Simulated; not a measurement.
# GaH2, PBEsol: a self-consistent calculation at fixed positions

Program: an electronic-structure code (development build), plane waves with its own PAW datasets. The cell is a known structure type with other elements put in, then strained and with its atoms displaced. It was generated, and needn't be a real material.

## Input

Lengths are in Å, energies in eV and positions fractional. Keys for the starting density, mixing and convergence are left out.

```yaml
crystal:
  lattice:
    - [0.003026, 2.306339, 2.314323]
    - [2.327568, -0.002351, 2.319701]
    - [2.329939, 2.314089, -0.004723]
  atoms:
    - { symbol: Ga, position: [0.982236, 0.047315, 0.033455] }
    - { symbol: H, position: [0.214816, 0.2698, 0.201816] }
    - { symbol: H, position: [0.806276, 0.752765, 0.768261] }
kpoints:
  mp_grid: { grid: [7, 7, 7], shift: [0.0, 0.0, 0.0] }
magnetization:
  spin_polarized: false
scf:
  occupations: { method: fermi_dirac }
  lower_state_search: "off"
hamiltonian:
  pseudopotentials: { kind: paw }
  xc: pbesol
basis:
  ecutwfc: 420
```

## Result

- Free energy: -3773.0909 eV per cell, -1257.6970 eV per atom (its zero depends on the PAW datasets)
- Energy extrapolated to zero smearing: -3773.0852 eV per cell
- Valence electrons: 15
- k-points at the start of the run: 172
- Spin: not polarised

Electrons near each atom are the smooth valence density's integral over a sphere (radii in Å: Ga 1.40, H 0.66). The spheres may overlap, only waves up to 11 Å⁻¹ are summed, and the values aren't ionic charges.

| Atom | Electrons |
|---|---|
| Ga 1 | 12.06 |
| H 2 | 0.66 |
| H 3 | 0.63 |

Long-wave Fourier components of the smooth valence density, as its integral over the cell times exp(-iG·r), in electrons:

| h k l | d, Å | Re | Im |
|---|---|---|---|
| 0 0 1 | 2.684 | 8.58 | -1.75 |
| 0 1 0 | 2.680 | 8.07 | -2.49 |
| 1 1 1 | 2.676 | 7.30 | -3.24 |
| 1 0 0 | 2.672 | 8.79 | 0.91 |
| 0 1 1 | 2.327 | 5.70 | -3.83 |
| 1 1 0 | 2.319 | 6.55 | -1.30 |
| 1 0 1 | 2.311 | 6.72 | -0.80 |
| 1 2 1 | 1.643 | 5.03 | -3.78 |
| 1 0 -1 | 1.643 | 6.19 | 1.77 |
| 1 1 2 | 1.642 | 5.28 | -3.30 |
| 0 1 -1 | 1.641 | 6.43 | -0.61 |
| 1 -1 0 | 1.638 | 5.95 | 2.34 |
| 2 1 1 | 1.634 | 6.03 | -1.68 |
| 0 1 2 | 1.403 | 3.62 | -3.31 |

This state isn't known to be the ground state.
